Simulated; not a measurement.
# Ni2O2, PBE: a self-consistent calculation at fixed positions

Program: an electronic-structure code (development build), plane waves with its own PAW datasets. The cell is a known structure type with other elements put in, at an estimated volume, with no exact symmetry. It was generated, and needn't be a real material.

## Input

Lengths are in Å, energies in eV and positions fractional. Keys for the starting density, mixing and convergence are left out.

```yaml
crystal:
  lattice:
    - [-0.00622, 2.113606, 2.074823]
    - [1.996872, -0.031782, 2.100385]
    - [4.055166, 4.339756, -0.124984]
  atoms:
    - { symbol: Ni, position: [0.114494, 0.986049, 0.4994505], spin: 1.77, spin_axis: [0.0, 0.0, 1.0] }
    - { symbol: O, position: [0.55397, 0.5389, 0.258835] }
    - { symbol: Ni, position: [0.114494, 0.986049, 0.9994505], spin: 1.77, spin_axis: [0.86603, 0.0, -0.5] }
    - { symbol: O, position: [0.55397, 0.5389, 0.758835] }
kpoints:
  mp_grid: { grid: [7, 7, 4], shift: [0.5, 0.5, 0.5] }
magnetization:
  noncollinear: true
  spin_orbit: false
scf:
  occupations: { method: fermi_dirac }
hamiltonian:
  pseudopotentials: { kind: paw }
  xc: pbe
basis:
  ecutwfc: 420
```

## Result

The moments were held by a constraint that the input above leaves out: spin_locking {"lock_directions": true}.

- Free energy: -12811.4950 eV per cell, -3202.8738 eV per atom (its zero depends on the PAW datasets)
- Energy extrapolated to zero smearing: -12811.4899 eV per cell
- Valence electrons: 48
- k-points at the start of the run: 98
- Spin: spinor wavefunctions
- Total spin moment of the cell: about (1.4, 0.0, 0.8) μB

Electrons near each atom are the smooth valence density's integral over a sphere (radii in Å: Ni 1.38, O 0.95). The spheres may overlap, only waves up to 11 Å⁻¹ are summed, and the values aren't ionic charges. The spin moments are the program's own, under a smooth weight round each atom that overlaps its neighbours', so an atom can show some of a neighbour's spin and they needn't add up to the total.

| Atom | Electrons | Spin moment (x, y, z), μB |
|---|---|---|
| Ni 1 | 17.79 | 0.02, 0.00, 1.34 |
| O 2 | 5.70 | 0.17, 0.00, 0.14 |
| Ni 3 | 17.79 | 1.17, 0.00, -0.65 |
| O 4 | 5.70 | 0.21, 0.00, 0.07 |

Long-wave Fourier components of the smooth valence density, as its integral over the cell times exp(-iG·r), in electrons:

| h k l | d, Å | Re | Im |
|---|---|---|---|
| 0 0 2 | 2.475 | 16.8 | 1.03 |
| 0 1 0 | 2.426 | 16.7 | 3.96 |
| 1 0 0 | 2.392 | 11.0 | -13.3 |
| 1 1 2 | 2.381 | 13.7 | -9.22 |
| 1 0 2 | 2.156 | 22.8 | -17.4 |
| 1 1 0 | 2.117 | 23.1 | -16.5 |
| 0 1 2 | 2.015 | 26.7 | -0.08 |
| 0 1 -2 | 1.543 | 20.1 | 0.81 |
| 2 1 2 | 1.481 | 5.25 | -18.1 |
| 1 1 4 | 1.480 | 15.1 | -11.5 |
| 1 0 -2 | 1.473 | 14.8 | -11.0 |
| 1 -1 0 | 1.464 | 13.9 | -11.3 |
| 1 2 2 | 1.447 | 14.9 | -10.4 |
| 1 0 4 | 1.311 | 7.84 | -7.10 |
